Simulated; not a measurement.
# Sm2S2, PBE +U: a self-consistent calculation at fixed positions

Program: an electronic-structure code (development build), plane waves with its own PAW datasets. The cell is a known structure type with other elements put in, at an estimated volume. It was generated, and needn't be a real material.

## Input

Lengths are in Å, energies in eV and positions fractional. Keys for the starting density, mixing and convergence are left out.

```yaml
crystal:
  lattice:
    - [5.99090853, 2.99545427, 2.99545427]
    - [2.99545427, 5.99090853, 2.99545427]
    - [2.99545427, 2.99545427, 5.99090853]
  symmetry: { detect: false, time_reversal: true }
  atoms:
    - { symbol: Sm, position: [0.0, 0.0, 0.0], spin: 6.0 }
    - { symbol: Sm, position: [0.5, 0.5, 0.5], spin: 6.0 }
    - { symbol: S, position: [0.25, 0.25, 0.25] }
    - { symbol: S, position: [0.75, 0.75, 0.75] }
kpoints:
  mp_grid: { grid: [5, 5, 5], shift: [0.0, 0.0, 0.0] }
magnetization:
  spin_polarized: true
scf:
  occupations: { method: fermi_dirac, width: 0.0506 }
hamiltonian:
  pseudopotentials: { kind: paw }
  xc: pbe
  hubbard:
    projectors: all-electron-ortho-atomic
    sites: [{ species: Sm, l: f, u_eff: 3.12 }]
basis:
  ecutwfc: 420
```

## Result

- Free energy: -18300.9833 eV per cell, -4575.2458 eV per atom (its zero depends on the PAW datasets)
- Energy extrapolated to zero smearing: -18300.9773 eV per cell
- Valence electrons: 44
- k-points at the start of the run: 63
- Spin: collinear
- Total spin moment of the cell: about 12.0 μB

Electrons near each atom are the smooth valence density's integral over a sphere (radii in Å: Sm 1.40, S 1.32). The spheres may overlap, only waves up to 11 Å⁻¹ are summed, and the values aren't ionic charges. The spin moments are the program's own, from other spheres that don't overlap.

| Atom | Electrons | Spin moment, μB |
|---|---|---|
| Sm 1 | 13.77 | 5.81 |
| Sm 2 | 13.77 | 5.81 |
| S 3 | 5.36 | -0.06 |
| S 4 | 5.36 | -0.06 |

Long-wave Fourier components of the smooth valence density, as its integral over the cell times exp(-iG·r), in electrons:

| h k l | d, Å | Re | Im |
|---|---|---|---|
| 2 2 2 | 3.459 | 13.3 | 0.00 |
| 0 1 1 | 3.459 | 13.2 | 0.00 |
| 1 0 1 | 3.459 | 13.2 | 0.00 |
| 1 1 0 | 3.459 | 13.2 | 0.00 |
| 1 1 2 | 2.995 | 23.1 | 0.00 |
| 1 2 1 | 2.995 | 23.1 | 0.00 |
| 2 1 1 | 2.995 | 23.1 | 0.00 |
| 2 3 3 | 2.118 | 13.6 | 0.00 |
| 3 2 3 | 2.118 | 13.6 | 0.00 |
| 3 3 2 | 2.118 | 13.6 | 0.00 |
| 0 1 -1 | 2.118 | 13.6 | 0.00 |
| 1 0 -1 | 2.118 | 13.6 | 0.00 |
| 1 -1 0 | 2.118 | 13.6 | 0.00 |
| 1 0 2 | 2.025 | -0.02 | 0.00 |

This state isn't known to be the ground state. An open f shell has many self-consistent states, and a run often ends in a higher one.
